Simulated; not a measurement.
# Pd5ZnSe, LDA with spin-orbit coupling: a self-consistent calculation at fixed positions

Program: an electronic-structure code (development build), plane waves with its own PAW datasets. The cell is strained, with displaced atoms. It was generated, and needn't be a real material.

## Input

Lengths are in Å, energies in eV and positions fractional. Keys for the starting density, mixing and convergence are left out.

```yaml
crystal:
  lattice:
    - [3.875623, 0.003639, 0.008668]
    - [0.003639, 3.866159, -0.001094]
    - [0.015224, -0.001921, 6.79564]
  atoms:
    - { symbol: Pd, position: [0.485865, 0.997963, 0.731599], spin: 1, spin_axis: [0.00224, -0.00028, 1.0] }
    - { symbol: Pd, position: [0.997661, 0.479753, 0.723096], spin: 1, spin_axis: [0.00224, -0.00028, 1.0] }
    - { symbol: Pd, position: [0.505836, 0.973156, 0.279934], spin: 1, spin_axis: [0.00224, -0.00028, 1.0] }
    - { symbol: Pd, position: [0.993666, 0.503304, 0.274772], spin: 1, spin_axis: [0.00224, -0.00028, 1.0] }
    - { symbol: Pd, position: [0.020526, 0.007247, 0.997971], spin: 1, spin_axis: [0.00224, -0.00028, 1.0] }
    - { symbol: Zn, position: [0.476835, 0.481056, 0.998181] }
    - { symbol: Se, position: [0.018713, 0.01456, 0.49614] }
kpoints:
  mp_grid: { grid: [5, 5, 3], shift: [0.5, 0.5, 0.0] }
magnetization:
  noncollinear: true
  spin_orbit: true
scf:
  occupations: { method: cold, width: 0.0342 }
hamiltonian:
  pseudopotentials: { kind: paw_fr }
  xc: lda
basis:
  ecutwfc: 420
```

## Result

- Free energy: -42864.5873 eV per cell, -6123.5125 eV per atom (its zero depends on the PAW datasets)
- Energy extrapolated to zero smearing: -42864.5871 eV per cell
- Valence electrons: 118
- k-points at the start of the run: 75
- Spin: spinor wavefunctions, with every site's spin moment under 0.01 μB

Electrons near each atom are the smooth valence density's integral over a sphere (radii in Å: Pd 1.40, Zn 1.40, Se 1.40). The spheres may overlap, only waves up to 11 Å⁻¹ are summed, and the values aren't ionic charges.

| Atom | Electrons |
|---|---|
| Pd 1 | 17.58 |
| Pd 2 | 17.57 |
| Pd 3 | 17.57 |
| Pd 4 | 17.57 |
| Pd 5 | 17.50 |
| Zn 6 | 11.54 |
| Se 7 | 15.68 |

Long-wave Fourier components of the smooth valence density, as its integral over the cell times exp(-iG·r), in electrons:

| h k l | d, Å | Re | Im |
|---|---|---|---|
| 0 0 1 | 6.796 | 2.63 | 0.13 |
| 1 0 0 | 3.876 | 16.5 | -4.59 |
| 0 1 0 | 3.866 | 16.4 | -1.88 |
| 0 0 2 | 3.398 | -15.0 | 2.54 |
| 1 0 1 | 3.373 | -6.13 | -1.98 |
| 0 1 -1 | 3.361 | -11.2 | -0.99 |
| 1 0 -1 | 3.360 | -9.90 | -1.31 |
| 0 1 1 | 3.360 | -3.67 | -0.55 |
| 1 1 0 | 2.740 | -14.5 | -6.15 |
| 1 -1 0 | 2.735 | -13.8 | 0.98 |
| 1 0 2 | 2.561 | 11.8 | -4.64 |
| 0 1 -2 | 2.553 | 13.0 | -5.04 |
| 0 1 2 | 2.551 | 11.0 | -0.80 |
| 1 0 -2 | 2.549 | 12.3 | -2.40 |

This state isn't known to be the ground state.
